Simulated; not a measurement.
# Ag5I2Al, revPBE: a self-consistent calculation at fixed positions

Program: an electronic-structure code (development build), plane waves with its own PAW datasets. The cell is a known structure type with other elements put in, at an estimated volume. It was generated, and needn't be a real material.

## Input

Lengths are in Å, energies in eV and positions fractional. Keys for the starting density, mixing and convergence are left out.

```yaml
crystal:
  lattice:
    - [0.0, 4.230652, 0.0]
    - [4.230652, 0.0, 0.0]
    - [2.115326, 2.115326, -10.210678]
  atoms:
    - { symbol: Ag, position: [0.0, 0.0, 0.0] }
    - { symbol: I, position: [0.18277, 0.18277, 0.63446] }
    - { symbol: I, position: [0.81723, 0.81723, 0.36554] }
    - { symbol: Ag, position: [0.58894, 0.08894, 0.82212] }
    - { symbol: Ag, position: [0.08894, 0.58894, 0.82212] }
    - { symbol: Ag, position: [0.41106, 0.91106, 0.17788] }
    - { symbol: Ag, position: [0.91106, 0.41106, 0.17788] }
    - { symbol: Al, position: [0.5, 0.5, 0.0] }
kpoints:
  mp_grid: { grid: [4, 4, 2], shift: [0.5, 0.5, 0.5] }
magnetization:
  spin_polarized: false
scf:
  occupations: { method: fermi_dirac }
  lower_state_search: "off"
hamiltonian:
  pseudopotentials: { kind: paw }
  xc: revpbe
basis:
  ecutwfc: 420
```

## Result

- Free energy: -53559.9181 eV per cell, -6694.9898 eV per atom (its zero depends on the PAW datasets)
- Energy extrapolated to zero smearing: -53559.9032 eV per cell
- Valence electrons: 132
- k-points at the start of the run: 10
- Spin: not polarised

Electrons near each atom are the smooth valence density's integral over a sphere (radii in Å: Ag 1.40, I 1.40, Al 1.40). The spheres may overlap, only waves up to 11 Å⁻¹ are summed, and the values aren't ionic charges.

| Atom | Electrons |
|---|---|
| Ag 1 | 18.20 |
| I 2 | 15.12 |
| I 3 | 15.12 |
| Ag 4 | 18.13 |
| Ag 5 | 18.13 |
| Ag 6 | 18.13 |
| Ag 7 | 18.13 |
| Al 8 | 2.02 |

Long-wave Fourier components of the smooth valence density, as its integral over the cell times exp(-iG·r), in electrons:

| h k l | d, Å | Re | Im |
|---|---|---|---|
| 0 0 1 | 10.211 | 31.4 | 0.00 |
| 0 0 2 | 5.105 | -25.4 | 0.00 |
| 0 1 0 | 4.143 | 24.2 | 0.00 |
| 0 1 1 | 4.143 | 24.2 | 0.00 |
| 1 0 0 | 4.143 | 24.2 | 0.00 |
| 1 0 1 | 4.143 | 24.2 | 0.00 |
| 0 1 2 | 3.593 | -8.87 | 0.00 |
| 0 1 -1 | 3.593 | -8.87 | 0.00 |
| 1 0 2 | 3.593 | -8.87 | 0.00 |
| 1 0 -1 | 3.593 | -8.87 | 0.00 |
| 0 0 3 | 3.404 | -20.9 | 0.00 |
| 1 1 1 | 2.991 | -17.1 | 0.00 |
| 1 -1 0 | 2.991 | -17.1 | 0.00 |
| 0 1 3 | 2.938 | 29.1 | 0.00 |

This state isn't known to be the ground state.
